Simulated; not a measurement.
# Zn2SrC2, PBE: a self-consistent calculation at fixed positions

Program: an electronic-structure code (development build), plane waves with its own PAW datasets. The cell is a known structure type with other elements put in, at an estimated volume. It was generated, and needn't be a real material.

## Input

Lengths are in Å, energies in eV and positions fractional. Keys for the starting density, mixing and convergence are left out.

```yaml
crystal:
  lattice:
    - [1.910494, 3.309068, 0.0]
    - [-1.910494, 3.309068, 0.0]
    - [0.0, 0.0, 6.551719]
  atoms:
    - { symbol: Zn, position: [0.3333, 0.3334, 0.6311] }
    - { symbol: Zn, position: [0.6667, 0.6666, 0.3689] }
    - { symbol: Sr, position: [0.0, 0.0, 0.0] }
    - { symbol: C, position: [0.3333, 0.3334, 0.2688] }
    - { symbol: C, position: [0.6667, 0.6666, 0.7312] }
kpoints:
  mp_grid: { grid: [5, 5, 3], shift: [0.0, 0.0, 0.5] }
magnetization:
  spin_polarized: false
scf:
  occupations: { method: fermi_dirac, width: 0.0671 }
  lower_state_search: "off"
hamiltonian:
  pseudopotentials: { kind: paw }
  xc: pbe
basis:
  ecutwfc: 420
```

## Result

- Free energy: -10680.3061 eV per cell, -2136.0612 eV per atom (its zero depends on the PAW datasets)
- Energy extrapolated to zero smearing: -10680.2813 eV per cell
- Valence electrons: 42
- k-points at the start of the run: 24
- Spin: not polarised

Electrons near each atom are the smooth valence density's integral over a sphere (radii in Å: Zn 1.40, Sr 1.40, C 1.06). The spheres may overlap, only waves up to 11 Å⁻¹ are summed, and the values aren't ionic charges.

| Atom | Electrons |
|---|---|
| Zn 1 | 11.29 |
| Zn 2 | 11.29 |
| Sr 3 | 8.10 |
| C 4 | 3.43 |
| C 5 | 3.43 |

Long-wave Fourier components of the smooth valence density, as its integral over the cell times exp(-iG·r), in electrons:

| h k l | d, Å | Re | Im |
|---|---|---|---|
| 0 0 1 | 6.552 | -7.55 | 0.00 |
| 0 1 0 | 3.309 | -6.26 | 0.00 |
| 1 0 0 | 3.309 | -6.25 | 0.00 |
| 1 1 0 | 3.309 | -6.25 | 0.00 |
| 0 0 2 | 3.276 | -1.31 | 0.00 |
| 0 1 1 | 2.954 | 17.1 | 0.00 |
| 0 1 -1 | 2.954 | 3.84 | 0.00 |
| 1 0 1 | 2.954 | 17.1 | 0.00 |
| 1 0 -1 | 2.954 | 3.84 | 0.00 |
| 1 1 1 | 2.954 | 3.84 | 0.00 |
| 1 1 -1 | 2.954 | 17.1 | 0.00 |
| 0 1 2 | 2.328 | -6.50 | 0.00 |
| 0 1 -2 | 2.328 | 17.1 | 0.00 |
| 1 0 2 | 2.328 | -6.51 | 0.00 |

This state isn't known to be the ground state.
